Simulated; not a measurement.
# Te6Rb2Hf2Ag2, LDA: a self-consistent calculation at fixed positions

Program: an electronic-structure code (development build), plane waves with its own PAW datasets. The cell is strained, with displaced atoms. It was generated, and needn't be a real material.

## Input

Lengths are in Å, energies in eV and positions fractional. Keys for the starting density, mixing and convergence are left out.

```yaml
crystal:
  lattice:
    - [8.837241, 0.060792, 0.059024]
    - [0.028491, 4.123771, -0.02332]
    - [-3.843357, -0.082838, 9.774152]
  atoms:
    - { symbol: Te, position: [0.10335, 0.74673, 0.869587] }
    - { symbol: Te, position: [0.914424, 0.237155, 0.131963] }
    - { symbol: Rb, position: [0.742965, 0.242402, 0.706321] }
    - { symbol: Rb, position: [0.254514, 0.756716, 0.277229] }
    - { symbol: Te, position: [0.450026, 0.244791, 0.121498] }
    - { symbol: Te, position: [0.553621, 0.756363, 0.881897] }
    - { symbol: Hf, position: [0.697163, 0.741508, 0.166805] }
    - { symbol: Hf, position: [0.30495, 0.247476, 0.838291] }
    - { symbol: Te, position: [0.737291, 0.749973, 0.434623] }
    - { symbol: Te, position: [0.267383, 0.213421, 0.552744] }
    - { symbol: Ag, position: [0.067936, 0.753432, 0.593718] }
    - { symbol: Ag, position: [0.93039, 0.247956, 0.395613] }
kpoints:
  mp_grid: { grid: [3, 5, 2], shift: [0.5, 0.0, 0.0] }
magnetization:
  spin_polarized: false
scf:
  occupations: { method: methfessel_paxton, width: 0.0142 }
  lower_state_search: "off"
hamiltonian:
  pseudopotentials: { kind: paw }
  xc: lda
basis:
  ecutwfc: 420
```

## Result

- Free energy: -93183.5133 eV per cell, -7765.2928 eV per atom (its zero depends on the PAW datasets)
- Energy extrapolated to zero smearing: -93183.5133 eV per cell
- Valence electrons: 204
- k-points at the start of the run: 16
- Spin: not polarised

Electrons near each atom are the smooth valence density's integral over a sphere (radii in Å: Te 1.40, Rb 1.40, Hf 1.40, Ag 1.40). The spheres may overlap, only waves up to 11 Å⁻¹ are summed, and the values aren't ionic charges.

| Atom | Electrons |
|---|---|
| Te 1 | 14.25 |
| Te 2 | 14.21 |
| Rb 3 | 7.47 |
| Rb 4 | 7.49 |
| Te 5 | 14.31 |
| Te 6 | 14.29 |
| Hf 7 | 23.94 |
| Hf 8 | 23.93 |
| Te 9 | 14.27 |
| Te 10 | 14.20 |
| Ag 11 | 18.13 |
| Ag 12 | 18.17 |

Long-wave Fourier components of the smooth valence density, as its integral over the cell times exp(-iG·r), in electrons:

| h k l | d, Å | Re | Im |
|---|---|---|---|
| 0 0 1 | 9.799 | 6.72 | -3.04 |
| 1 0 0 | 8.246 | 9.39 | -0.74 |
| 1 0 -1 | 7.852 | -84.3 | 0.14 |
| 1 0 1 | 5.421 | 12.8 | -2.79 |
| 1 0 -2 | 5.092 | -6.33 | -2.29 |
| 0 0 2 | 4.900 | -3.34 | 1.64 |
| 2 0 -1 | 4.409 | -4.70 | 0.03 |
| 0 1 0 | 4.123 | 4.52 | 0.34 |
| 2 0 0 | 4.123 | -19.3 | -0.28 |
| 2 0 -2 | 3.926 | 20.4 | 2.64 |
| 0 1 -1 | 3.816 | -5.72 | -1.60 |
| 0 1 1 | 3.785 | 1.21 | 1.02 |
| 1 1 0 | 3.701 | -30.6 | -3.07 |
| 1 1 -1 | 3.677 | 18.8 | 0.89 |

This state isn't known to be the ground state.
